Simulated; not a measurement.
# Cd2Ru4O8, PBEsol: a self-consistent calculation at fixed positions

Program: an electronic-structure code (development build), plane waves with its own PAW datasets. The cell is a known structure type with other elements put in, at an estimated volume. It was generated, and needn't be a real material.

## Input

Lengths are in Å, energies in eV and positions fractional. Keys for the starting density, mixing and convergence are left out.

```yaml
crystal:
  lattice:
    - [0.0, 4.38869687, 4.38869687]
    - [4.38869687, 0.0, 4.38869687]
    - [4.38869687, 4.38869687, 0.0]
  atoms:
    - { symbol: Cd, position: [0.0, 0.0, 0.0] }
    - { symbol: Cd, position: [0.25, 0.25, 0.25] }
    - { symbol: Ru, position: [0.625, 0.625, 0.625] }
    - { symbol: Ru, position: [0.125, 0.625, 0.625] }
    - { symbol: Ru, position: [0.625, 0.625, 0.125] }
    - { symbol: Ru, position: [0.625, 0.125, 0.625] }
    - { symbol: O, position: [0.375, 0.375, 0.375] }
    - { symbol: O, position: [0.375, 0.875, 0.875] }
    - { symbol: O, position: [0.375, 0.375, 0.875] }
    - { symbol: O, position: [0.875, 0.375, 0.875] }
    - { symbol: O, position: [0.875, 0.375, 0.375] }
    - { symbol: O, position: [0.875, 0.875, 0.875] }
    - { symbol: O, position: [0.375, 0.875, 0.375] }
    - { symbol: O, position: [0.875, 0.875, 0.375] }
kpoints:
  mp_grid: { grid: [4, 4, 4], shift: [0.0, 0.0, 0.0] }
magnetization:
  spin_polarized: false
scf:
  occupations: { method: gaussian, width: 0.0914 }
  lower_state_search: "off"
hamiltonian:
  pseudopotentials: { kind: paw }
  xc: pbesol
basis:
  ecutwfc: 420
```

## Result

- Free energy: -44104.9671 eV per cell, -3150.3548 eV per atom (its zero depends on the PAW datasets)
- Energy extrapolated to zero smearing: -44104.9228 eV per cell
- Valence electrons: 152
- k-points at the start of the run: 8
- Spin: not polarised

Electrons near each atom are the smooth valence density's integral over a sphere (radii in Å: Cd 1.40, Ru 1.40, O 0.95). The spheres may overlap, only waves up to 11 Å⁻¹ are summed, and the values aren't ionic charges.

| Atom | Electrons |
|---|---|
| Cd 1 | 19.93 |
| Cd 2 | 19.93 |
| Ru 3 | 14.94 |
| Ru 4 | 14.94 |
| Ru 5 | 14.94 |
| Ru 6 | 14.94 |
| O 7 | 5.66 |
| O 8 | 5.66 |
| O 9 | 5.66 |
| O 10 | 5.66 |
| O 11 | 5.66 |
| O 12 | 5.66 |
| O 13 | 5.66 |
| O 14 | 5.66 |

Long-wave Fourier components of the smooth valence density, as its integral over the cell times exp(-iG·r), in electrons:

| h k l | d, Å | Re | Im |
|---|---|---|---|
| 0 0 1 | 5.068 | -1.45 | 1.45 |
| 0 1 0 | 5.068 | -1.45 | 1.45 |
| 1 0 0 | 5.068 | -1.45 | 1.45 |
| 1 1 1 | 5.068 | -1.45 | -1.45 |
| 0 1 -1 | 3.103 | 27.4 | 0.00 |
| 1 0 -1 | 3.103 | 27.4 | 0.00 |
| 1 1 2 | 3.103 | 27.4 | 0.00 |
| 1 2 1 | 3.103 | 27.4 | 0.00 |
| 1 -1 0 | 3.103 | 27.4 | 0.00 |
| 2 1 1 | 3.103 | 27.4 | 0.00 |
| 0 1 2 | 2.647 | 24.2 | 24.2 |
| 0 2 1 | 2.647 | 24.2 | 24.2 |
| 1 0 2 | 2.647 | 24.2 | 24.2 |
| 1 1 -1 | 2.647 | 24.2 | -24.2 |

This state isn't known to be the ground state.
